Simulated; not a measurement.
# Pb4Sb4O8Cl4Al, a composed functional: a self-consistent calculation at fixed positions

Program: an electronic-structure code (development build), plane waves with its own PAW datasets. The cell is a crystal's, with a point defect. It was generated, and needn't be a real material.

## Input

Lengths are in Å, energies in eV and positions fractional. Keys for the starting density, mixing and convergence are left out.

```yaml
crystal:
  lattice:
    - [5.709562, 0.035237, -0.030782]
    - [2.846207, -6.200828, -5.643193]
    - [-2.786346, 6.229147, -5.644235]
  atoms:
    - { symbol: Pb, position: [0.397194, 0.483004, 0.244665] }
    - { symbol: Pb, position: [0.400527, 0.994494, 0.755815] }
    - { symbol: Pb, position: [0.610691, 0.029892, 0.230094] }
    - { symbol: Pb, position: [0.610198, 0.501256, 0.736024] }
    - { symbol: Sb, position: [0.08865, 0.293992, 0.443259] }
    - { symbol: Sb, position: [0.07863, 0.778796, 0.945984] }
    - { symbol: Sb, position: [0.914841, 0.224052, 0.052711] }
    - { symbol: Sb, position: [0.907997, 0.698525, 0.529373] }
    - { symbol: O, position: [0.216411, 0.998609, 0.994696] }
    - { symbol: O, position: [0.222162, 0.499924, 0.503236] }
    - { symbol: O, position: [0.816048, 0.243207, 0.258082] }
    - { symbol: O, position: [0.813014, 0.741222, 0.744354] }
    - { symbol: O, position: [0.785525, 0.001991, 0.995283] }
    - { symbol: O, position: [0.777842, 0.504018, 0.508256] }
    - { symbol: O, position: [0.231385, 0.234614, 0.228347] }
    - { symbol: O, position: [0.222617, 0.764785, 0.766463] }
    - { symbol: Cl, position: [0.756414, 0.62473, 0.135929] }
    - { symbol: Cl, position: [0.749024, 0.121013, 0.61641] }
    - { symbol: Cl, position: [0.235505, 0.888958, 0.385788] }
    - { symbol: Cl, position: [0.231646, 0.387384, 0.865453] }
    - { symbol: Al, position: [0.463709, 0.302778, 0.448009] }
kpoints:
  mp_grid: { grid: [4, 2, 2], shift: [0.5, 0.0, 0.0] }
magnetization:
  spin_polarized: false
scf:
  occupations: { method: gaussian, width: 0.0469 }
  lower_state_search: "off"
hamiltonian:
  pseudopotentials: { kind: paw }
  xc:
    exchange: { pbe: { weight: 1.0, kappa: 1.287, mu: 0.1046 } }
    correlation: pbe
basis:
  ecutwfc: 420
```

## Result

- Free energy: -81557.1833 eV per cell, -3883.6754 eV per atom (its zero depends on the PAW datasets)
- Energy extrapolated to zero smearing: -81557.1794 eV per cell
- Valence electrons: 195
- k-points at the start of the run: 8
- Spin: not polarised

Electrons near each atom are the smooth valence density's integral over a sphere (radii in Å: Pb 1.40, Sb 1.40, O 0.95, Cl 1.28, Al 1.40). The spheres may overlap, only waves up to 11 Å⁻¹ are summed, and the values aren't ionic charges.

| Atom | Electrons |
|---|---|
| Pb 1 | 11.91 |
| Pb 2 | 11.75 |
| Pb 3 | 11.87 |
| Pb 4 | 11.80 |
| Sb 5 | 13.53 |
| Sb 6 | 13.27 |
| Sb 7 | 13.22 |
| Sb 8 | 13.15 |
| O 9 | 5.54 |
| O 10 | 5.72 |
| O 11 | 5.73 |
| O 12 | 5.68 |
| O 13 | 5.57 |
| O 14 | 5.62 |
| O 15 | 5.74 |
| O 16 | 5.62 |
| Cl 17 | 6.12 |
| Cl 18 | 6.21 |
| Cl 19 | 6.12 |
| Cl 20 | 6.13 |
| Al 21 | 3.17 |

Long-wave Fourier components of the smooth valence density, as its integral over the cell times exp(-iG·r), in electrons:

| h k l | d, Å | Re | Im |
|---|---|---|---|
| 0 0 1 | 8.387 | -1.54 | -2.05 |
| 0 1 0 | 8.346 | -3.06 | -5.37 |
| 0 1 -1 | 6.232 | 54.8 | 1.17 |
| 0 1 1 | 5.643 | -5.41 | 1.12 |
| 1 0 0 | 5.215 | 16.8 | 0.35 |
| 1 1 -1 | 5.166 | 19.8 | 0.04 |
| 1 1 0 | 5.116 | -2.03 | 2.55 |
| 1 0 -1 | 5.073 | 0.66 | -0.78 |
| 0 0 2 | 4.194 | -1.34 | -0.02 |
| 0 2 0 | 4.173 | 0.41 | -2.00 |
| 1 0 1 | 3.981 | 2.03 | -2.37 |
| 1 -1 0 | 3.951 | -1.04 | -4.44 |
| 1 2 -1 | 3.929 | -6.83 | 3.86 |
| 1 1 -2 | 3.917 | 0.49 | -0.22 |

This state isn't known to be the ground state.
